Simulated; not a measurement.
# Cl2O5Sr3Co2F, a composed functional: a self-consistent calculation at fixed positions

Program: an electronic-structure code (development build), plane waves with its own PAW datasets. The cell is a crystal's, with a point defect. It was generated, and needn't be a real material.

## Input

Lengths are in Å, energies in eV and positions fractional. Keys for the starting density, mixing and convergence are left out.

```yaml
crystal:
  lattice:
    - [-0.040043, 3.888771, 0.026268]
    - [4.155012, -0.040043, -0.1174]
    - [2.417553, 1.843799, -12.706273]
  atoms:
    - { symbol: Cl, position: [0.310779, 0.288952, 0.404423] }
    - { symbol: Cl, position: [0.705107, 0.652929, 0.593686] }
    - { symbol: O, position: [0.518949, 0.533547, 0.002732] }
    - { symbol: Sr, position: [0.977716, 0.017624, 0.012429] }
    - { symbol: Sr, position: [0.159683, 0.138124, 0.691823] }
    - { symbol: Sr, position: [0.850506, 0.869718, 0.307559] }
    - { symbol: Co, position: [0.405122, 0.434386, 0.165447] }
    - { symbol: Co, position: [0.573731, 0.540997, 0.843705] }
    - { symbol: O, position: [0.08528, 0.56014, 0.828371] }
    - { symbol: O, position: [0.625317, 0.061254, 0.82208] }
    - { symbol: O, position: [0.87211, 0.382214, 0.162867] }
    - { symbol: O, position: [0.433818, 0.924386, 0.196721] }
    - { symbol: F, position: [0.867728, 0.192088, 0.487263] }
kpoints:
  mp_grid: { grid: [5, 5, 2], shift: [0.5, 0.5, 0.5] }
magnetization:
  spin_polarized: false
scf:
  occupations: { method: methfessel_paxton, width: 0.0771 }
  lower_state_search: "off"
hamiltonian:
  pseudopotentials: { kind: paw }
  xc: { exchange: { pbe: 0.74, rpbe: 0.26 }, correlation: pbe }
basis:
  ecutwfc: 420
```

## Result

- Free energy: -26706.7307 eV per cell, -2054.3639 eV per atom (its zero depends on the PAW datasets)
- Energy extrapolated to zero smearing: -26706.7300 eV per cell
- Valence electrons: 115
- k-points at the start of the run: 25
- Spin: not polarised

Electrons near each atom are the smooth valence density's integral over a sphere (radii in Å: Cl 1.28, O 0.95, Sr 1.40, Co 1.39, F 0.96). The spheres may overlap, only waves up to 11 Å⁻¹ are summed, and the values aren't ionic charges.

| Atom | Electrons |
|---|---|
| Cl 1 | 6.27 |
| Cl 2 | 6.24 |
| O 3 | 5.54 |
| Sr 4 | 7.95 |
| Sr 5 | 8.03 |
| Sr 6 | 8.12 |
| Co 7 | 16.81 |
| Co 8 | 16.70 |
| O 9 | 5.58 |
| O 10 | 5.56 |
| O 11 | 5.62 |
| O 12 | 5.60 |
| F 13 | 6.65 |

Long-wave Fourier components of the smooth valence density, as its integral over the cell times exp(-iG·r), in electrons:

| h k l | d, Å | Re | Im |
|---|---|---|---|
| 0 0 1 | 12.645 | 18.6 | -2.05 |
| 0 0 2 | 6.322 | -14.7 | 0.94 |
| 0 0 3 | 4.215 | -29.3 | 0.32 |
| 0 1 1 | 4.132 | -20.6 | 1.92 |
| 0 1 0 | 4.058 | -18.1 | -9.36 |
| 1 0 0 | 3.850 | -15.6 | 6.99 |
| 1 0 1 | 3.836 | -21.8 | -1.21 |
| 0 1 2 | 3.809 | -2.49 | -3.61 |
| 0 1 -1 | 3.642 | -10.1 | 7.36 |
| 1 0 -1 | 3.547 | -7.84 | -2.91 |
| 1 0 2 | 3.514 | 0.56 | 5.43 |
| 0 1 3 | 3.301 | 13.6 | 5.70 |
| 0 0 4 | 3.161 | -9.86 | 1.06 |
| 0 1 -2 | 3.123 | 11.3 | -3.67 |

This state isn't known to be the ground state.
